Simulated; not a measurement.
# Np2S2O2, a composed functional: a self-consistent calculation at fixed positions

Program: an electronic-structure code (development build), plane waves with its own PAW datasets. The cell matches entry 1563679 of the Crystallography Open Database, at 1.050 times its volume per atom.

## Input

Lengths are in Å, energies in eV and positions fractional. Keys for the starting density, mixing and convergence are left out.

```yaml
crystal:
  lattice:
    - [3.870684, 0.0, 0.0]
    - [0.0, 3.870684, 0.0]
    - [0.0, 0.0, 6.757133]
  atoms:
    - { symbol: Np, position: [0.25, 0.25, 0.20055] }
    - { symbol: Np, position: [0.75, 0.75, 0.79945] }
    - { symbol: S, position: [0.25, 0.25, 0.635] }
    - { symbol: S, position: [0.75, 0.75, 0.365] }
    - { symbol: O, position: [0.75, 0.25, 0.0] }
    - { symbol: O, position: [0.25, 0.75, 0.0] }
kpoints:
  mp_grid: { grid: [5, 5, 3], shift: [0.5, 0.5, 0.0] }
magnetization:
  spin_polarized: false
scf:
  occupations: { method: fermi_dirac, width: 0.0293 }
  lower_state_search: "off"
hamiltonian:
  pseudopotentials: { kind: paw }
  xc:
    exchange: { pbe: { weight: 1.0, kappa: 0.745, mu: 0.149 } }
    correlation: lyp
basis:
  ecutwfc: 420
```

## Result

- Free energy: -31692.9177 eV per cell, -5282.1530 eV per atom (its zero depends on the PAW datasets)
- Energy extrapolated to zero smearing: -31692.8723 eV per cell
- Valence electrons: 54
- k-points at the start of the run: 12
- Spin: not polarised

Electrons near each atom are the smooth valence density's integral over a sphere (radii in Å: Np 1.40, S 1.32, O 0.95). The spheres may overlap, only waves up to 11 Å⁻¹ are summed, and the values aren't ionic charges.

| Atom | Electrons |
|---|---|
| Np 1 | 11.99 |
| Np 2 | 11.99 |
| S 3 | 5.35 |
| S 4 | 5.35 |
| O 5 | 5.69 |
| O 6 | 5.69 |

Long-wave Fourier components of the smooth valence density, as the integral over the cell of the density times exp(-iG·r), in electrons:

| h k l | d, Å | Re | Im |
|---|---|---|---|
| 0 0 1 | 6.757 | 12.1 | 0.00 |
| 0 0 2 | 3.379 | -3.59 | 0.00 |
| 0 1 1 | 3.359 | -9.51 | 0.00 |
| 0 1 -1 | 3.359 | 9.51 | 0.00 |
| 1 0 1 | 3.359 | -9.51 | 0.00 |
| 1 0 -1 | 3.359 | 9.51 | 0.00 |
| 1 1 0 | 2.737 | -7.26 | 0.00 |
| 1 -1 0 | 2.737 | 7.26 | 0.00 |
| 0 1 2 | 2.545 | -9.53 | 0.00 |
| 0 1 -2 | 2.545 | 9.53 | 0.00 |
| 1 0 2 | 2.545 | -9.53 | 0.00 |
| 1 0 -2 | 2.545 | 9.53 | 0.00 |
| 1 1 1 | 2.537 | 7.38 | 0.00 |
| 1 1 -1 | 2.537 | 7.38 | 0.00 |

This state isn't known to be the ground state.
